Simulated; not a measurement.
# CuCrS2, a composed functional: a self-consistent calculation at fixed positions

Program: an electronic-structure code (development build), plane waves with its own PAW datasets. The cell is strained, with displaced atoms. It was generated, and needn't be a real material.

## Input

Lengths are in Å, energies in eV and positions fractional. Keys for the starting density, mixing and convergence are left out.

```yaml
crystal:
  lattice:
    - [1.803968, 3.08431, 0.03494]
    - [-1.732106, 3.04282, 0.037417]
    - [-0.02838, -1.967731, 6.234006]
  atoms:
    - { symbol: Cu, position: [0.179582, 0.110209, 0.453397], spin: 1.0 }
    - { symbol: Cr, position: [0.033484, 0.933567, 0.962996], spin: -3.0 }
    - { symbol: S, position: [0.228289, 0.318947, 0.772668] }
    - { symbol: S, position: [0.688353, 0.757879, 0.195977] }
kpoints:
  mp_grid: { grid: [6, 6, 3], shift: [0, 0, 0] }
magnetization:
  spin_polarized: true
scf:
  occupations: { method: fermi_dirac, width: 0.0434 }
hamiltonian:
  pseudopotentials: { kind: paw }
  xc:
    exchange: pbe
    correlation: pbe
    exx: { coeff: 0.191, omega: 0.14 }
basis:
  ecutwfc: 420
```

## Result

- Free energy: -11808.0112 eV per cell, -2952.0028 eV per atom (its zero depends on the PAW datasets)
- Energy extrapolated to zero smearing: -11808.0112 eV per cell
- Valence electrons: 45
- k-points at the start of the run: 56
- Spin: collinear
- Total spin moment of the cell: about -3.0 μB

Electrons near each atom are the smooth valence density's integral over a sphere (radii in Å: Cu 1.40, Cr 1.40, S 1.32). The spheres may overlap, only waves up to 11 Å⁻¹ are summed, and the values aren't ionic charges. The spin moments are the program's own, from other spheres that don't overlap.

| Atom | Electrons | Spin moment, μB |
|---|---|---|
| Cu 1 | 18.64 | 0.01 |
| Cr 2 | 13.51 | -2.54 |
| S 3 | 5.81 | 0.06 |
| S 4 | 5.43 | 0.04 |

Long-wave Fourier components of the smooth valence density, as the integral over the cell of the density times exp(-iG·r), in electrons:

| h k l | d, Å | Re | Im |
|---|---|---|---|
| 0 0 1 | 6.257 | -2.42 | -1.98 |
| 0 0 2 | 3.128 | 16.0 | 11.5 |
| 1 0 0 | 3.057 | 14.8 | -15.5 |
| 1 1 -1 | 3.011 | 17.3 | 12.2 |
| 0 1 0 | 2.999 | 18.7 | -5.32 |
| 1 1 0 | 2.932 | 0.56 | -12.2 |
| 1 0 -1 | 2.929 | 1.13 | 9.45 |
| 0 1 -1 | 2.873 | -3.60 | 15.3 |
| 1 0 1 | 2.595 | 2.73 | 11.6 |
| 0 1 1 | 2.562 | -2.45 | 9.86 |
| 1 1 -2 | 2.537 | 1.65 | -11.8 |
| 1 1 1 | 2.401 | 4.92 | 16.2 |
| 1 0 -2 | 2.375 | 3.14 | -17.8 |
| 0 1 -2 | 2.343 | 10.7 | -12.2 |

This state isn't known to be the ground state. A hybrid can settle in a wrong state on a partly filled d or f shell, so these values are doubtful.
